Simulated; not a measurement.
# VPd2, a composed functional: a self-consistent calculation at fixed positions

Program: an electronic-structure code (development build), plane waves with its own PAW datasets. The cell is a known structure type with other elements put in, at an estimated volume. It was generated, and needn't be a real material.

## Input

Lengths are in Å, energies in eV and positions fractional. Keys for the starting density, mixing and convergence are left out.

```yaml
crystal:
  lattice:
    - [0.0, 0.0, 3.76361]
    - [2.713744, 0.0, 0.0]
    - [1.356872, 4.051528, -1.881805]
  atoms:
    - { symbol: V, position: [0.0, 0.0, 0.0] }
    - { symbol: Pd, position: [0.334, 0.666, 0.668] }
    - { symbol: Pd, position: [0.666, 0.334, 0.332] }
kpoints:
  mp_grid: { grid: [5, 7, 5], shift: [0.0, 0.5, 0.0] }
magnetization:
  spin_polarized: false
scf:
  occupations: { method: fermi_dirac, width: 0.0648 }
  lower_state_search: "off"
hamiltonian:
  pseudopotentials: { kind: paw }
  xc: { exchange: r2scan, correlation: pbe }
basis:
  ecutwfc: 500
```

## Result

- Free energy: -16888.1228 eV per cell, -5629.3743 eV per atom (its zero depends on the PAW datasets)
- Energy extrapolated to zero smearing: -16888.1059 eV per cell
- Valence electrons: 49
- k-points at the start of the run: 54
- Spin: not polarised

Electrons near each atom are the smooth valence density's integral over a sphere (radii in Å: V 1.40, Pd 1.40). The spheres may overlap, only waves up to 11 Å⁻¹ are summed, and the values aren't ionic charges.

| Atom | Electrons |
|---|---|
| V 1 | 12.24 |
| Pd 2 | 17.62 |
| Pd 3 | 17.62 |

Long-wave Fourier components of the smooth valence density, as its integral over the cell times exp(-iG·r), in electrons:

| h k l | d, Å | Re | Im |
|---|---|---|---|
| 0 0 1 | 4.051 | -3.88 | 0.00 |
| 1 0 0 | 3.413 | -3.83 | 0.00 |
| 1 0 -1 | 3.413 | -3.83 | 0.00 |
| 0 1 0 | 2.573 | -2.95 | 0.00 |
| 0 1 1 | 2.573 | -2.96 | 0.00 |
| 1 1 0 | 2.201 | 23.2 | 0.00 |
| 1 -1 -1 | 2.201 | 23.2 | 0.00 |
| 1 0 1 | 2.194 | 23.1 | 0.00 |
| 1 0 -2 | 2.194 | 23.1 | 0.00 |
| 0 0 2 | 2.026 | -2.03 | 0.00 |
| 1 1 1 | 1.934 | -1.51 | 0.00 |
| 1 1 -1 | 1.934 | -1.51 | 0.00 |
| 1 -1 0 | 1.934 | -1.51 | 0.00 |
| 1 -1 -2 | 1.934 | -1.51 | 0.00 |

This state isn't known to be the ground state.
